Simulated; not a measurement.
# DyCl2, r2SCAN +U with spin-orbit coupling: a self-consistent calculation at fixed positions

Program: an electronic-structure code (development build), plane waves with its own PAW datasets. The cell is a known structure type with other elements put in, at an estimated volume. It was generated, and needn't be a real material.

## Input

Lengths are in Å, energies in eV and positions fractional. Keys for the starting density, mixing and convergence are left out.

```yaml
crystal:
  lattice:
    - [0.0, 3.32839146, 3.32839146]
    - [3.32839146, 0.0, 3.32839146]
    - [3.32839146, 3.32839146, 0.0]
  atoms:
    - { symbol: Dy, position: [0.0, 0.0, 0.0] }
    - { symbol: Cl, position: [0.25, 0.25, 0.25] }
    - { symbol: Cl, position: [0.75, 0.75, 0.75] }
kpoints:
  mp_grid: { grid: [5, 5, 5], shift: [0.0, 0.0, 0.0] }
magnetization:
  noncollinear: true
  spin_orbit: true
scf:
  occupations: { method: fermi_dirac, width: 0.0443 }
hamiltonian:
  pseudopotentials: { kind: paw_fr }
  xc: r2scan
  hubbard:
    projectors: all-electron-ortho-atomic
    sites: [{ species: Dy, l: f, u_eff: 4.13 }]
basis:
  ecutwfc: 500
```

## Result

- Free energy: -12766.9066 eV per cell, -4255.6355 eV per atom (its zero depends on the PAW datasets)
- Energy extrapolated to zero smearing: -12766.9066 eV per cell
- Valence electrons: 34
- k-points at the start of the run: 10
- Spin: spinor wavefunctions, with every site's spin moment under 0.01 μB

Electrons near each atom are the smooth valence density's integral over a sphere (radii in Å: Dy 1.40, Cl 1.28). The spheres may overlap, only waves up to 11 Å⁻¹ are summed, and the values aren't ionic charges.

| Atom | Electrons |
|---|---|
| Dy 1 | 17.90 |
| Cl 2 | 6.32 |
| Cl 3 | 6.32 |

Eigenvalues of the Hubbard occupation matrices (spin and orbital together):

- Dy 1 4f: 0.00 0.00 0.01 0.01 0.99 0.99 0.99 0.99 1.00 1.00 1.00 1.00 1.00 1.00

Long-wave Fourier components of the smooth valence density, as the integral over the cell of the density times exp(-iG·r), in electrons:

| h k l | d, Å | Re | Im |
|---|---|---|---|
| 1 1 1 | 3.843 | 14.8 | 0.00 |
| 0 0 1 | 3.843 | 14.8 | 0.00 |
| 0 1 0 | 3.843 | 14.8 | 0.00 |
| 1 0 0 | 3.843 | 14.8 | 0.00 |
| 0 1 1 | 3.328 | 5.55 | 0.00 |
| 1 0 1 | 3.328 | 5.55 | 0.00 |
| 1 1 0 | 3.328 | 5.55 | 0.00 |
| 1 1 2 | 2.353 | 15.1 | 0.00 |
| 1 2 1 | 2.353 | 15.1 | 0.00 |
| 1 -1 0 | 2.353 | 15.1 | 0.00 |
| 2 1 1 | 2.353 | 15.1 | 0.00 |
| 0 1 -1 | 2.353 | 15.1 | 0.00 |
| 1 0 -1 | 2.353 | 15.1 | 0.00 |
| 2 2 1 | 2.007 | 8.87 | 0.00 |

A later search on this cell and these settings reached a lower state, so the state above isn't the ground state. An open f shell has many self-consistent states, and a run often ends in a higher one.
